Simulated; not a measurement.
# Cu3SbS4, LDA with spin-orbit coupling: a self-consistent calculation at fixed positions

Program: an electronic-structure code (development build), plane waves with its own PAW datasets. The cell is a known structure type with other elements put in, at an estimated volume. It was generated, and needn't be a real material.

## Input

Lengths are in Å, energies in eV and positions fractional. Keys for the starting density, mixing and convergence are left out.

```yaml
crystal:
  lattice:
    - [0.0, 5.433199, 0.0]
    - [5.433199, 0.0, 0.0]
    - [2.7166, 2.7166, -5.41314]
  atoms:
    - { symbol: Cu, position: [0.5, 0.5, 0.0], spin: 1, spin_axis: [0.40926, 0.40926, -0.81549] }
    - { symbol: Sb, position: [0.0, 0.0, 0.0] }
    - { symbol: S, position: [0.61081, 0.61081, 0.26258] }
    - { symbol: S, position: [0.38919, 0.87339, 0.73742] }
    - { symbol: S, position: [0.12661, 0.12661, 0.26258] }
    - { symbol: S, position: [0.87339, 0.38919, 0.73742] }
    - { symbol: Cu, position: [0.75, 0.25, 0.5], spin: 1, spin_axis: [0.40926, 0.40926, -0.81549] }
    - { symbol: Cu, position: [0.25, 0.75, 0.5], spin: 1, spin_axis: [0.40926, 0.40926, -0.81549] }
kpoints:
  mp_grid: { grid: [4, 4, 4], shift: [0.0, 0.0, 0.0] }
magnetization:
  noncollinear: true
  spin_orbit: true
scf:
  occupations: { method: fermi_dirac }
hamiltonian:
  pseudopotentials: { kind: paw_fr }
  xc: lda
basis:
  ecutwfc: 420
```

## Result

- Free energy: -29486.2449 eV per cell, -3685.7806 eV per atom (its zero depends on the PAW datasets)
- Energy extrapolated to zero smearing: -29486.2168 eV per cell
- Valence electrons: 96
- k-points at the start of the run: 36
- Spin: spinor wavefunctions, with every site's spin moment under 0.01 μB

Electrons near each atom are the smooth valence density's integral over a sphere (radii in Å: Cu 1.40, Sb 1.40, S 1.32). The spheres may overlap, only waves up to 11 Å⁻¹ are summed, and the values aren't ionic charges.

| Atom | Electrons |
|---|---|
| Cu 1 | 18.62 |
| Sb 2 | 13.17 |
| S 3 | 5.38 |
| S 4 | 5.38 |
| S 5 | 5.38 |
| S 6 | 5.38 |
| Cu 7 | 18.75 |
| Cu 8 | 18.75 |

Long-wave Fourier components of the smooth valence density, as its integral over the cell times exp(-iG·r), in electrons:

| h k l | d, Å | Re | Im |
|---|---|---|---|
| 0 0 1 | 5.413 | -6.53 | 0.00 |
| 0 1 1 | 4.856 | -5.84 | 0.00 |
| 1 0 1 | 4.856 | -5.84 | 0.00 |
| 0 1 0 | 4.856 | -5.84 | 0.00 |
| 1 0 0 | 4.856 | -5.84 | 0.00 |
| 1 -1 0 | 3.842 | -5.61 | 0.00 |
| 1 1 1 | 3.842 | -5.61 | 0.00 |
| 1 1 2 | 3.133 | 53.6 | 11.1 |
| 1 -1 1 | 3.133 | 53.6 | -11.1 |
| 1 -1 -1 | 3.133 | 53.6 | 11.1 |
| 1 1 0 | 3.133 | 53.6 | -11.1 |
| 0 1 2 | 3.006 | -5.46 | 0.00 |
| 1 0 2 | 3.006 | -5.46 | 0.00 |
| 0 1 -1 | 3.006 | -5.46 | 0.00 |

This state isn't known to be the ground state.
